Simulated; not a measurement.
# Se4I4As4, r2SCAN: a self-consistent calculation at fixed positions

Program: an electronic-structure code (development build), plane waves with its own PAW datasets. The cell matches entry 1530126 of the Crystallography Open Database, at 0.972 times its volume per atom.

## Input

Lengths are in Å, energies in eV and positions fractional. Keys for the starting density, mixing and convergence are left out.

```yaml
crystal:
  lattice:
    - [8.756325, 0.0, 0.0]
    - [0.0, 4.149818, 0.0]
    - [-0.653569, 0.0, 9.661489]
  atoms:
    - { symbol: Se, position: [0.097, 0.0389, 0.1814] }
    - { symbol: Se, position: [0.403, 0.5389, 0.3186] }
    - { symbol: Se, position: [0.903, 0.9611, 0.8186] }
    - { symbol: Se, position: [0.597, 0.4611, 0.6814] }
    - { symbol: I, position: [0.2758, 0.4894, 0.9181] }
    - { symbol: I, position: [0.2242, 0.9894, 0.5819] }
    - { symbol: I, position: [0.7242, 0.5106, 0.0819] }
    - { symbol: I, position: [0.7758, 0.0106, 0.4181] }
    - { symbol: As, position: [0.3579, 0.1378, 0.1392] }
    - { symbol: As, position: [0.1421, 0.6378, 0.3608] }
    - { symbol: As, position: [0.6421, 0.8622, 0.8608] }
    - { symbol: As, position: [0.8579, 0.3622, 0.6392] }
kpoints:
  mp_grid: { grid: [2, 4, 2], shift: [0.0, 0.0, 0.5] }
magnetization:
  spin_polarized: false
scf:
  occupations: { method: gaussian, width: 0.0898 }
  lower_state_search: "off"
hamiltonian:
  pseudopotentials: { kind: paw }
  xc: r2scan
basis:
  ecutwfc: 500
```

## Result

- Free energy: -71484.8867 eV per cell, -5957.0739 eV per atom (its zero depends on the PAW datasets)
- Energy extrapolated to zero smearing: -71484.8867 eV per cell
- Valence electrons: 192
- k-points at the start of the run: 6
- Spin: not polarised

Electrons near each atom are the smooth valence density's integral over a sphere (radii in Å: Se 1.40, I 1.40, As 1.40). The spheres may overlap, only waves up to 11 Å⁻¹ are summed, and the values aren't ionic charges.

| Atom | Electrons |
|---|---|
| Se 1 | 15.05 |
| Se 2 | 15.05 |
| Se 3 | 15.05 |
| Se 4 | 15.05 |
| I 5 | 15.08 |
| I 6 | 15.08 |
| I 7 | 15.08 |
| I 8 | 15.08 |
| As 9 | 13.93 |
| As 10 | 13.93 |
| As 11 | 13.93 |
| As 12 | 13.93 |

Long-wave Fourier components of the smooth valence density, as the integral over the cell of the density times exp(-iG·r), in electrons:

| h k l | d, Å | Re | Im |
|---|---|---|---|
| 1 0 -1 | 6.709 | 23.3 | 0.00 |
| 1 0 1 | 6.273 | -43.1 | 0.00 |
| 0 0 2 | 4.831 | -15.9 | 0.00 |
| 2 0 0 | 4.368 | -41.2 | 0.00 |
| 0 1 1 | 3.813 | -2.88 | 0.00 |
| 0 1 -1 | 3.813 | -2.88 | 0.00 |
| 1 1 0 | 3.748 | 28.3 | 0.00 |
| 1 -1 0 | 3.748 | 28.3 | 0.00 |
| 1 1 -1 | 3.529 | -28.9 | 0.00 |
| 1 -1 -1 | 3.529 | 28.9 | 0.00 |
| 1 1 1 | 3.461 | -14.6 | 0.00 |
| 1 -1 1 | 3.461 | 14.6 | 0.00 |
| 2 0 -2 | 3.355 | -26.1 | 0.00 |
| 0 1 2 | 3.148 | -36.1 | 0.00 |

This state isn't known to be the ground state.
